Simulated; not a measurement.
# Ba2O6TbSbCl4Be2, PBE: a self-consistent calculation at fixed positions

Program: an electronic-structure code (development build), plane waves with its own PAW datasets. The cell is a stack of two films. It was generated, and needn't be a real material.

## Input

Lengths are in Å, energies in eV and positions fractional. Keys for the starting density, mixing and convergence are left out.

```yaml
crystal:
  lattice:
    - [5.681047, 0.126754, -0.031987]
    - [2.961321, 5.598323, 0.071111]
    - [-0.057562, 0.164476, 10.138476]
  symmetry: { detect: false, time_reversal: true }
  atoms:
    - { symbol: Ba, position: [0.063738, 0.770582, 0.435489] }
    - { symbol: Ba, position: [0.404282, 0.094383, 0.190566] }
    - { symbol: O, position: [0.600442, 0.758284, 0.423952] }
    - { symbol: O, position: [0.042338, 0.269176, 0.418609] }
    - { symbol: O, position: [0.892263, 0.114326, 0.187638] }
    - { symbol: O, position: [0.431281, 0.586508, 0.191055] }
    - { symbol: O, position: [0.892126, 0.594902, 0.192639] }
    - { symbol: O, position: [0.58814, 0.268081, 0.423817] }
    - { symbol: Tb, position: [0.096036, 0.747963, 0.064778], spin: 6.0 }
    - { symbol: Sb, position: [0.74803, 0.420735, 0.310952] }
    - { symbol: Cl, position: [0.909859, 0.26757, 0.560658] }
    - { symbol: Cl, position: [0.880385, 0.477079, 0.904593] }
    - { symbol: Cl, position: [0.17029, 0.724974, 0.686331] }
    - { symbol: Cl, position: [0.595916, 0.072394, 0.779485] }
    - { symbol: Be, position: [0.82501, 0.997623, 0.616807] }
    - { symbol: Be, position: [0.950523, 0.78564, 0.843309] }
kpoints:
  mp_grid: { grid: [4, 3, 2], shift: [0.0, 0.0, 0.5] }
magnetization:
  spin_polarized: true
scf:
  occupations: { method: fermi_dirac }
  lower_state_search: "off"
hamiltonian:
  pseudopotentials: { kind: paw }
  xc: pbe
basis:
  ecutwfc: 420
```

## Result

- Free energy: -36238.1974 eV per cell, -2264.8873 eV per atom (its zero depends on the PAW datasets)
- Energy extrapolated to zero smearing: -36238.0800 eV per cell
- Valence electrons: 122
- k-points at the start of the run: 12
- Spin: collinear
- Total spin moment of the cell: about 6.1 μB

Electrons near each atom are the smooth valence density's integral over a sphere (radii in Å: Ba 1.40, O 0.95, Tb 1.40, Sb 1.40, Cl 1.28, Be 1.31). The spheres may overlap, only waves up to 11 Å⁻¹ are summed, and the values aren't ionic charges. The spin moments are the program's own, from other spheres that don't overlap.

| Atom | Electrons | Spin moment, μB |
|---|---|---|
| Ba 1 | 7.48 | 0.00 |
| Ba 2 | 7.33 | -0.01 |
| O 3 | 5.53 | 0.00 |
| O 4 | 5.93 | -0.09 |
| O 5 | 5.61 | 0.00 |
| O 6 | 5.73 | 0.01 |
| O 7 | 5.66 | 0.01 |
| O 8 | 5.64 | -0.01 |
| Tb 9 | 17.01 | 5.61 |
| Sb 10 | 14.03 | 0.00 |
| Cl 11 | 6.78 | -0.07 |
| Cl 12 | 6.17 | 0.02 |
| Cl 13 | 6.43 | 0.02 |
| Cl 14 | 6.28 | 0.01 |
| Be 15 | 2.45 | -0.03 |
| Be 16 | 2.46 | 0.15 |

Long-wave Fourier components of the smooth valence density, as its integral over the cell times exp(-iG·r), in electrons:

| h k l | d, Å | Re | Im |
|---|---|---|---|
| 0 0 1 | 10.134 | -5.25 | -35.4 |
| 0 1 0 | 5.529 | -11.2 | 7.99 |
| 1 1 0 | 5.144 | 15.6 | 2.87 |
| 0 0 2 | 5.067 | -4.69 | -0.72 |
| 1 0 0 | 4.961 | 21.1 | 12.9 |
| 0 1 1 | 4.921 | -1.04 | 28.1 |
| 0 1 -1 | 4.789 | 1.79 | 5.28 |
| 1 1 1 | 4.594 | -13.3 | 6.87 |
| 1 1 -1 | 4.580 | 7.93 | 21.9 |
| 1 0 -1 | 4.501 | 0.45 | -10.3 |
| 1 0 1 | 4.412 | 14.1 | -11.8 |
| 0 1 2 | 3.797 | 15.5 | 0.38 |
| 0 1 -2 | 3.677 | -12.1 | 17.0 |
| 1 1 2 | 3.617 | 16.9 | -4.48 |

This state isn't known to be the ground state. An open f shell has many self-consistent states, and a run often ends in a higher one.
